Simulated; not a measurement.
# PtCl2, PBE: a self-consistent calculation at fixed positions

Program: an electronic-structure code (development build), plane waves with its own PAW datasets. The cell is a known structure type with other elements put in, then strained and with its atoms displaced. It was generated, and needn't be a real material.

## Input

Lengths are in Å, energies in eV and positions fractional. Keys for the starting density, mixing and convergence are left out.

```yaml
crystal:
  lattice:
    - [3.789064, 0.016989, -0.02696]
    - [-1.87982, 3.301498, 0.041592]
    - [-0.038264, 0.04607, 5.504375]
  atoms:
    - { symbol: Pt, position: [0.012729, 0.985762, 0.044046] }
    - { symbol: Cl, position: [0.272797, 0.605918, 0.258902] }
    - { symbol: Cl, position: [0.690073, 0.383671, 0.708457] }
kpoints:
  mp_grid: { grid: [5, 5, 3], shift: [0.0, 0.5, 0.5] }
magnetization:
  spin_polarized: false
scf:
  occupations: { method: fermi_dirac }
  lower_state_search: "off"
hamiltonian:
  pseudopotentials: { kind: paw }
  xc: pbe
basis:
  ecutwfc: 420
```

## Result

- Free energy: -14681.4259 eV per cell, -4893.8086 eV per atom (its zero depends on the PAW datasets)
- Energy extrapolated to zero smearing: -14681.3514 eV per cell
- Valence electrons: 32
- k-points at the start of the run: 38
- Spin: not polarised

Electrons near each atom are the smooth valence density's integral over a sphere (radii in Å: Pt 1.40, Cl 1.28). The spheres may overlap, only waves up to 11 Å⁻¹ are summed, and the values aren't ionic charges.

| Atom | Electrons |
|---|---|
| Pt 1 | 16.65 |
| Cl 2 | 6.21 |
| Cl 3 | 6.06 |

Long-wave Fourier components of the smooth valence density, as its integral over the cell times exp(-iG·r), in electrons:

| h k l | d, Å | Re | Im |
|---|---|---|---|
| 0 0 1 | 5.503 | 12.8 | -4.23 |
| 0 1 0 | 3.309 | 5.71 | 0.83 |
| 1 0 0 | 3.301 | 9.66 | -1.14 |
| 1 -1 0 | 3.275 | 8.22 | -2.27 |
| 0 1 1 | 2.858 | 15.0 | -1.34 |
| 1 -1 -1 | 2.840 | 4.95 | 1.22 |
| 1 0 -1 | 2.836 | 16.2 | 2.10 |
| 1 0 1 | 2.826 | 3.94 | -4.90 |
| 0 1 -1 | 2.815 | 6.27 | 3.91 |
| 1 -1 1 | 2.789 | 14.9 | -3.32 |
| 0 0 2 | 2.752 | 2.82 | -6.50 |
| 0 1 2 | 2.134 | 8.16 | -2.82 |
| 1 -1 -2 | 2.129 | 8.88 | 2.44 |
| 1 0 -2 | 2.118 | 6.07 | 3.21 |

This state isn't known to be the ground state.
